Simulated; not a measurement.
# Cs4O8Na2P2, a composed functional: a self-consistent calculation at fixed positions

Program: an electronic-structure code (development build), plane waves with its own PAW datasets. The cell is a known structure type with other elements put in, at an estimated volume. It was generated, and needn't be a real material.

## Input

Lengths are in Å, energies in eV and positions fractional. Keys for the starting density, mixing and convergence are left out.

```yaml
crystal:
  lattice:
    - [8.184071, 0.0, 0.0]
    - [0.0, 6.089344, 0.0]
    - [-0.206941, 0.0, 5.985874]
  atoms:
    - { symbol: Cs, position: [0.504, 0.75, 0.2973] }
    - { symbol: Cs, position: [0.496, 0.25, 0.7027] }
    - { symbol: O, position: [0.1692, 0.75, 0.0401] }
    - { symbol: O, position: [0.8308, 0.25, 0.9599] }
    - { symbol: Cs, position: [0.1905, 0.25, 0.1673] }
    - { symbol: Cs, position: [0.8095, 0.75, 0.8327] }
    - { symbol: Na, position: [0.0186, 0.75, 0.3542] }
    - { symbol: Na, position: [0.9814, 0.25, 0.6458] }
    - { symbol: O, position: [0.1693, 0.53, 0.6414] }
    - { symbol: O, position: [0.8307, 0.03, 0.3586] }
    - { symbol: O, position: [0.8307, 0.47, 0.3586] }
    - { symbol: O, position: [0.1693, 0.97, 0.6414] }
    - { symbol: O, position: [0.4426, 0.75, 0.7969] }
    - { symbol: O, position: [0.5574, 0.25, 0.2031] }
    - { symbol: P, position: [0.2398, 0.75, 0.7843] }
    - { symbol: P, position: [0.7602, 0.25, 0.2157] }
kpoints:
  mp_grid: { grid: [3, 3, 3], shift: [0.5, 0.5, 0.5] }
magnetization:
  spin_polarized: false
scf:
  occupations: { method: fermi_dirac }
  lower_state_search: "off"
hamiltonian:
  pseudopotentials: { kind: paw }
  xc: { exchange: { b88: 0.16, slater: 0.84 }, correlation: lda }
basis:
  ecutwfc: 420
```

## Result

- Free energy: -31075.5011 eV per cell, -1942.2188 eV per atom (its zero depends on the PAW datasets)
- Energy extrapolated to zero smearing: -31075.5011 eV per cell
- Valence electrons: 112
- k-points at the start of the run: 10
- Spin: not polarised

Electrons near each atom are the smooth valence density's integral over a sphere (radii in Å: Cs 1.40, O 0.95, Na 1.40, P 1.39). The spheres may overlap, only waves up to 11 Å⁻¹ are summed, and the values aren't ionic charges.

| Atom | Electrons |
|---|---|
| Cs 1 | 6.70 |
| Cs 2 | 6.70 |
| O 3 | 5.72 |
| O 4 | 5.72 |
| Cs 5 | 6.69 |
| Cs 6 | 6.69 |
| Na 7 | 8.43 |
| Na 8 | 8.43 |
| O 9 | 5.70 |
| O 10 | 5.70 |
| O 11 | 5.70 |
| O 12 | 5.70 |
| O 13 | 5.71 |
| O 14 | 5.71 |
| P 15 | 7.46 |
| P 16 | 7.46 |

Long-wave Fourier components of the smooth valence density, as its integral over the cell times exp(-iG·r), in electrons:

| h k l | d, Å | Re | Im |
|---|---|---|---|
| 1 0 0 | 8.179 | 13.9 | 0.00 |
| 0 0 1 | 5.986 | -5.70 | 0.00 |
| 1 0 -1 | 4.912 | -20.4 | 0.00 |
| 1 1 0 | 4.884 | 14.2 | 0.00 |
| 1 -1 0 | 4.884 | -14.2 | 0.00 |
| 1 0 1 | 4.753 | 3.45 | 0.00 |
| 0 1 1 | 4.269 | -2.98 | 0.00 |
| 0 1 -1 | 4.269 | 2.98 | 0.00 |
| 2 0 0 | 4.090 | 3.32 | 0.00 |
| 1 1 -1 | 3.823 | -5.30 | 0.00 |
| 1 -1 -1 | 3.823 | 5.30 | 0.00 |
| 1 1 1 | 3.747 | 12.6 | 0.00 |
| 1 -1 1 | 3.747 | -12.6 | 0.00 |
| 2 0 -1 | 3.432 | -8.12 | 0.00 |

This state isn't known to be the ground state.
